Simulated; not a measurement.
# Lu2Br2O2, a composed functional: a self-consistent calculation at fixed positions

Program: an electronic-structure code (development build), plane waves with its own PAW datasets. The cell matches entry 2214421 of the Crystallography Open Database, at 1.028 times its volume per atom.

## Input

Lengths are in Å, energies in eV and positions fractional. Keys for the starting density, mixing and convergence are left out.

```yaml
crystal:
  lattice:
    - [3.79906655, 0.0, 0.0]
    - [0.0, 3.79906655, 0.0]
    - [0.0, 0.0, 8.43048449]
  atoms:
    - { symbol: Lu, position: [0.75, 0.75, 0.36724] }
    - { symbol: Lu, position: [0.25, 0.25, 0.63276] }
    - { symbol: Br, position: [0.25, 0.25, 0.1718] }
    - { symbol: Br, position: [0.75, 0.75, 0.8282] }
    - { symbol: O, position: [0.75, 0.25, 0.5] }
    - { symbol: O, position: [0.25, 0.75, 0.5] }
kpoints:
  mp_grid: { grid: [5, 5, 2], shift: [0.5, 0.5, 0.5] }
magnetization:
  spin_polarized: false
scf:
  occupations: { method: fermi_dirac }
  lower_state_search: "off"
hamiltonian:
  pseudopotentials: { kind: paw }
  xc: { exchange: { rpbe: 0.68, slater: 0.32 }, correlation: pbe }
basis:
  ecutwfc: 420
```

## Result

- Free energy: -35903.8234 eV per cell, -5983.9706 eV per atom (its zero depends on the PAW datasets)
- Energy extrapolated to zero smearing: -35903.8234 eV per cell
- Valence electrons: 76
- k-points at the start of the run: 6
- Spin: not polarised

Electrons near each atom are the smooth valence density's integral over a sphere (radii in Å: Lu 1.40, Br 1.40, O 0.95). The spheres may overlap, only waves up to 11 Å⁻¹ are summed, and the values aren't ionic charges.

| Atom | Electrons |
|---|---|
| Lu 1 | 23.00 |
| Lu 2 | 23.00 |
| Br 3 | 6.10 |
| Br 4 | 6.10 |
| O 5 | 5.77 |
| O 6 | 5.77 |

Long-wave Fourier components of the smooth valence density, as its integral over the cell times exp(-iG·r), in electrons:

| h k l | d, Å | Re | Im |
|---|---|---|---|
| 0 0 1 | 8.431 | -37.3 | 0.00 |
| 0 0 2 | 4.215 | 1.84 | 0.00 |
| 0 1 1 | 3.464 | 20.9 | 0.00 |
| 0 1 -1 | 3.464 | -20.9 | 0.00 |
| 1 0 1 | 3.464 | 20.9 | 0.00 |
| 1 0 -1 | 3.464 | -20.9 | 0.00 |
| 0 1 2 | 2.822 | -37.3 | 0.00 |
| 0 1 -2 | 2.822 | 37.3 | 0.00 |
| 1 0 2 | 2.822 | -37.3 | 0.00 |
| 1 0 -2 | 2.822 | 37.3 | 0.00 |
| 0 0 3 | 2.810 | 13.0 | 0.00 |
| 1 1 0 | 2.686 | -28.1 | 0.00 |
| 1 -1 0 | 2.686 | 28.1 | 0.00 |
| 1 1 1 | 2.559 | 11.0 | 0.00 |

This state isn't known to be the ground state.
